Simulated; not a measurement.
# S4TiZr, PBE: a self-consistent calculation at fixed positions

Program: an electronic-structure code (development build), plane waves with its own PAW datasets. The cell is a known structure type with other elements put in, then strained and with its atoms displaced. It was generated, and needn't be a real material.

## Input

Lengths are in Å, energies in eV and positions fractional. Keys for the starting density, mixing and convergence are left out.

```yaml
crystal:
  lattice:
    - [5.968672, 0.017172, -0.009011]
    - [0.010328, 3.62636, -0.036829]
    - [-0.009158, -0.062236, 6.089589]
  atoms:
    - { symbol: S, position: [0.251274, 0.002529, 0.340151] }
    - { symbol: S, position: [0.746555, 0.005882, 0.673866] }
    - { symbol: Ti, position: [0.00227, 0.013627, 0.998077] }
    - { symbol: S, position: [0.268703, 0.489214, 0.844892] }
    - { symbol: S, position: [0.761483, 0.477944, 0.177043] }
    - { symbol: Zr, position: [0.981403, 0.518388, 0.488779] }
kpoints:
  mp_grid: { grid: [3, 5, 3], shift: [0.0, 0.5, 0.0] }
magnetization:
  spin_polarized: false
scf:
  occupations: { method: fermi_dirac }
  lower_state_search: "off"
hamiltonian:
  pseudopotentials: { kind: paw }
  xc: pbe
basis:
  ecutwfc: 420
```

## Result

- Free energy: -10299.6015 eV per cell, -1716.6003 eV per atom (its zero depends on the PAW datasets)
- Energy extrapolated to zero smearing: -10299.5950 eV per cell
- Valence electrons: 48
- k-points at the start of the run: 23
- Spin: not polarised

Electrons near each atom are the smooth valence density's integral over a sphere (radii in Å: S 1.32, Ti 1.40, Zr 1.40). The spheres may overlap, only waves up to 11 Å⁻¹ are summed, and the values aren't ionic charges.

| Atom | Electrons |
|---|---|
| S 1 | 5.31 |
| S 2 | 5.37 |
| Ti 3 | 10.73 |
| S 4 | 5.19 |
| S 5 | 5.43 |
| Zr 6 | 10.13 |

Long-wave Fourier components of the smooth valence density, as its integral over the cell times exp(-iG·r), in electrons:

| h k l | d, Å | Re | Im |
|---|---|---|---|
| 0 0 1 | 6.089 | 0.60 | -0.69 |
| 1 0 0 | 5.969 | 19.4 | 0.94 |
| 1 0 -1 | 4.269 | 0.90 | -0.07 |
| 1 0 1 | 4.256 | 0.86 | -2.42 |
| 0 1 0 | 3.626 | 1.17 | -0.79 |
| 0 1 -1 | 3.143 | 7.94 | -2.46 |
| 1 1 0 | 3.107 | 1.55 | -0.80 |
| 1 -1 0 | 3.091 | 1.23 | -0.85 |
| 0 1 1 | 3.088 | 7.70 | -0.71 |
| 0 0 2 | 3.044 | 7.78 | 1.64 |
| 2 0 0 | 2.984 | 2.56 | 2.08 |
| 1 1 -1 | 2.789 | 20.1 | -0.75 |
| 1 -1 1 | 2.774 | 3.99 | 3.31 |
| 1 1 1 | 2.746 | 4.25 | 0.25 |

This state isn't known to be the ground state.
